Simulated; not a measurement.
# Rb4V4O4, PBE +U: a self-consistent calculation at fixed positions

Program: an electronic-structure code (development build), plane waves with its own PAW datasets. The cell is a known structure type with other elements put in, at an estimated volume. It was generated, and needn't be a real material.

## Input

Lengths are in Å, energies in eV and positions fractional. Keys for the starting density, mixing and convergence are left out.

```yaml
crystal:
  lattice:
    - [0.0, 0.0, 5.78077652]
    - [4.75595728, -4.75595728, 2.89038876]
    - [4.75595728, 4.75595728, -2.89038876]
  atoms:
    - { symbol: Rb, position: [0.25, 0.18, 0.18] }
    - { symbol: Rb, position: [0.57, 0.18, 0.82] }
    - { symbol: Rb, position: [0.25, 0.82, 0.82] }
    - { symbol: Rb, position: [0.93, 0.82, 0.18] }
    - { symbol: V, position: [0.897, 0.203, 0.497] }
    - { symbol: V, position: [0.9, 0.497, 0.797] }
    - { symbol: V, position: [0.603, 0.797, 0.503] }
    - { symbol: V, position: [0.6, 0.503, 0.203] }
    - { symbol: O, position: [0.75, 0.18, 0.18] }
    - { symbol: O, position: [0.07, 0.18, 0.82] }
    - { symbol: O, position: [0.75, 0.82, 0.82] }
    - { symbol: O, position: [0.43, 0.82, 0.18] }
kpoints:
  mp_grid: { grid: [4, 3, 3], shift: [0.0, 0.5, 0.5] }
magnetization:
  spin_polarized: true
scf:
  occupations: { method: gaussian, width: 0.0663 }
hamiltonian:
  pseudopotentials: { kind: paw }
  xc: pbe
  hubbard:
    projectors: all-electron-ortho-atomic
    sites: [{ species: V, l: d, u: 6.11, j: 0.94 }]
basis:
  ecutwfc: 420
```

## Result

- Free energy: -26976.0280 eV per cell, -2248.0023 eV per atom (its zero depends on the PAW datasets)
- Energy extrapolated to zero smearing: -26976.0276 eV per cell
- Valence electrons: 112
- k-points at the start of the run: 19 (the crystal's symmetry wasn't imposed)
- Spin: collinear
- Total spin moment of the cell: about 0.0 μB

Electrons near each atom are the smooth valence density's integral over a sphere (radii in Å: Rb 1.40, V 1.40, O 0.95). The spheres may overlap, only waves up to 11 Å⁻¹ are summed, and the values aren't ionic charges. The spin moments are the program's own, from other spheres that don't overlap.

| Atom | Electrons | Spin moment, μB |
|---|---|---|
| Rb 1 | 7.61 | 0.00 |
| Rb 2 | 7.61 | 0.00 |
| Rb 3 | 7.61 | 0.00 |
| Rb 4 | 7.61 | 0.00 |
| V 5 | 11.89 | 2.36 |
| V 6 | 11.89 | -2.36 |
| V 7 | 11.89 | 2.36 |
| V 8 | 11.89 | -2.36 |
| O 9 | 5.65 | 0.00 |
| O 10 | 5.65 | 0.00 |
| O 11 | 5.65 | 0.00 |
| O 12 | 5.65 | 0.00 |

Long-wave Fourier components of the smooth valence density, as its integral over the cell times exp(-iG·r), in electrons:

| h k l | d, Å | Re | Im |
|---|---|---|---|
| 0 0 1 | 6.726 | 6.13 | 0.00 |
| 0 1 0 | 6.726 | 6.13 | 0.00 |
| 1 1 -1 | 4.940 | 0.00 | 24.6 |
| 1 0 -1 | 4.940 | 0.00 | -24.6 |
| 1 1 0 | 4.940 | 0.00 | -24.6 |
| 1 0 0 | 4.940 | 0.00 | 24.6 |
| 0 1 1 | 4.756 | -3.47 | 0.00 |
| 0 1 -1 | 4.756 | -3.47 | 0.00 |
| 1 1 -2 | 3.426 | 0.00 | 5.82 |
| 1 2 -1 | 3.426 | 0.00 | 6.54 |
| 1 0 -2 | 3.426 | 0.00 | -6.53 |
| 1 2 0 | 3.426 | 0.00 | -5.82 |
| 1 1 1 | 3.426 | 0.00 | -6.55 |
| 1 -1 -1 | 3.426 | 0.00 | -5.84 |

This state isn't known to be the ground state.
